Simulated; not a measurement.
# I6Tl2Pb2, PBE: a self-consistent calculation at fixed positions

Program: an electronic-structure code (development build), plane waves with its own PAW datasets. The cell is strained, with displaced atoms. It was generated, and needn't be a real material.

## Input

Lengths are in Å, energies in eV and positions fractional. Keys for the starting density, mixing and convergence are left out.

```yaml
crystal:
  lattice:
    - [4.668891, 0.121267, 0.025241]
    - [2.139303, -7.395392, -0.061278]
    - [-0.064711, -0.117731, -11.928557]
  atoms:
    - { symbol: I, position: [0.943212, 0.148455, 0.791251] }
    - { symbol: I, position: [0.078538, 0.843248, 0.272364] }
    - { symbol: Tl, position: [0.256038, 0.499166, 0.779887] }
    - { symbol: Tl, position: [0.667448, 0.487368, 0.243588] }
    - { symbol: I, position: [0.619986, 0.73483, 0.921388] }
    - { symbol: I, position: [0.334345, 0.289154, 0.416863] }
    - { symbol: I, position: [0.336189, 0.321816, 0.055808] }
    - { symbol: I, position: [0.660226, 0.701849, 0.60599] }
    - { symbol: Pb, position: [0.004083, 0.008501, 0.992902] }
    - { symbol: Pb, position: [0.964857, 0.995361, 0.500159] }
kpoints:
  mp_grid: { grid: [4, 3, 2], shift: [0.5, 0.5, 0.5] }
magnetization:
  spin_polarized: false
scf:
  occupations: { method: fermi_dirac }
  lower_state_search: "off"
hamiltonian:
  pseudopotentials: { kind: paw }
  xc: pbe
basis:
  ecutwfc: 420
```

## Result

- Free energy: -91783.8834 eV per cell, -9178.3883 eV per atom (its zero depends on the PAW datasets)
- Energy extrapolated to zero smearing: -91783.8834 eV per cell
- Valence electrons: 156
- k-points at the start of the run: 12
- Spin: not polarised

Electrons near each atom are the smooth valence density's integral over a sphere (radii in Å: I 1.40, Tl 1.40, Pb 1.40). The spheres may overlap, only waves up to 11 Å⁻¹ are summed, and the values aren't ionic charges.

| Atom | Electrons |
|---|---|
| I 1 | 15.19 |
| I 2 | 15.09 |
| Tl 3 | 11.16 |
| Tl 4 | 11.15 |
| I 5 | 15.09 |
| I 6 | 15.07 |
| I 7 | 15.09 |
| I 8 | 15.07 |
| Pb 9 | 11.95 |
| Pb 10 | 11.80 |

Long-wave Fourier components of the smooth valence density, as the integral over the cell of the density times exp(-iG·r), in electrons:

| h k l | d, Å | Re | Im |
|---|---|---|---|
| 0 0 1 | 11.926 | 7.41 | 4.06 |
| 0 1 0 | 7.447 | 2.79 | 0.49 |
| 0 1 1 | 6.373 | -6.66 | -2.36 |
| 0 1 -1 | 6.263 | 2.55 | -5.75 |
| 0 0 2 | 5.963 | 5.49 | 16.6 |
| 0 1 2 | 4.699 | 24.3 | 1.69 |
| 0 1 -2 | 4.612 | 9.98 | -14.1 |
| 1 0 0 | 4.518 | 8.66 | -3.44 |
| 1 1 0 | 4.386 | 14.5 | 2.12 |
| 1 0 -1 | 4.247 | 11.7 | -5.15 |
| 1 0 1 | 4.204 | -15.5 | -1.42 |
| 1 1 -1 | 4.122 | -12.4 | 3.64 |
| 1 1 1 | 4.112 | 17.7 | -10.3 |
| 0 0 3 | 3.975 | 2.89 | 5.52 |

This state isn't known to be the ground state.
